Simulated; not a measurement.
# SnF2N2H4, PBE: a self-consistent calculation at fixed positions

Program: an electronic-structure code (development build), plane waves with its own PAW datasets. The cell is strained, with displaced atoms. It was generated, and needn't be a real material.

## Input

Lengths are in Å, energies in eV and positions fractional. Keys for the starting density, mixing and convergence are left out.

```yaml
crystal:
  lattice:
    - [-0.071977, 3.257468, 0.00338]
    - [5.476028, -1.74719, -0.045973]
    - [1.429223, -0.035294, -4.869097]
  atoms:
    - { symbol: Sn, position: [0.993835, 0.996365, 0.005303] }
    - { symbol: F, position: [0.882894, 0.768906, 0.747887] }
    - { symbol: F, position: [0.107675, 0.238163, 0.248356] }
    - { symbol: "N", position: [0.608264, 0.211819, 0.772321] }
    - { symbol: "N", position: [0.397212, 0.790844, 0.225066] }
    - { symbol: H, position: [0.604959, 0.22009, 0.565162] }
    - { symbol: H, position: [0.385661, 0.784866, 0.430352] }
    - { symbol: H, position: [0.692227, 0.399304, 0.771686] }
    - { symbol: H, position: [0.292139, 0.595287, 0.228355] }
kpoints:
  mp_grid: { grid: [6, 4, 4], shift: [0.0, 0.5, 0.5] }
magnetization:
  spin_polarized: false
scf:
  occupations: { method: fermi_dirac }
  lower_state_search: "off"
hamiltonian:
  pseudopotentials: { kind: paw }
  xc: pbe
basis:
  ecutwfc: 420
```

## Result

- Free energy: -8475.4261 eV per cell, -941.7140 eV per atom (its zero depends on the PAW datasets)
- Energy extrapolated to zero smearing: -8475.4261 eV per cell
- Valence electrons: 42
- k-points at the start of the run: 48
- Spin: not polarised

Electrons near each atom are the smooth valence density's integral over a sphere (radii in Å: Sn 1.40, F 0.96, N 1.02, H 0.66). The spheres may overlap, only waves up to 11 Å⁻¹ are summed, and the values aren't ionic charges.

| Atom | Electrons |
|---|---|
| Sn 1 | 12.68 |
| F 2 | 6.71 |
| F 3 | 6.71 |
| N 4 | 5.34 |
| N 5 | 5.35 |
| H 6 | 0.91 |
| H 7 | 0.92 |
| H 8 | 0.94 |
| H 9 | 0.87 |

Long-wave Fourier components of the smooth valence density, as its integral over the cell times exp(-iG·r), in electrons:

| h k l | d, Å | Re | Im |
|---|---|---|---|
| 0 1 0 | 5.204 | 13.7 | 0.16 |
| 0 0 1 | 4.857 | 10.9 | -0.33 |
| 0 1 1 | 4.210 | 6.95 | 0.03 |
| 1 -1 0 | 3.144 | 9.54 | 0.55 |
| 0 1 -1 | 3.128 | 11.4 | 0.21 |
| 1 0 0 | 3.071 | 9.90 | 0.62 |
| 1 -1 -1 | 2.753 | -5.07 | 0.13 |
| 1 0 1 | 2.700 | -4.52 | -0.23 |
| 0 2 1 | 2.632 | 7.60 | 0.10 |
| 0 2 0 | 2.602 | -8.80 | 0.90 |
| 1 -1 1 | 2.539 | 18.4 | 0.38 |
| 1 0 -1 | 2.502 | 17.8 | 0.58 |
| 0 1 2 | 2.495 | 6.56 | -0.30 |
| 0 0 2 | 2.429 | -8.66 | -0.74 |

This state isn't known to be the ground state.
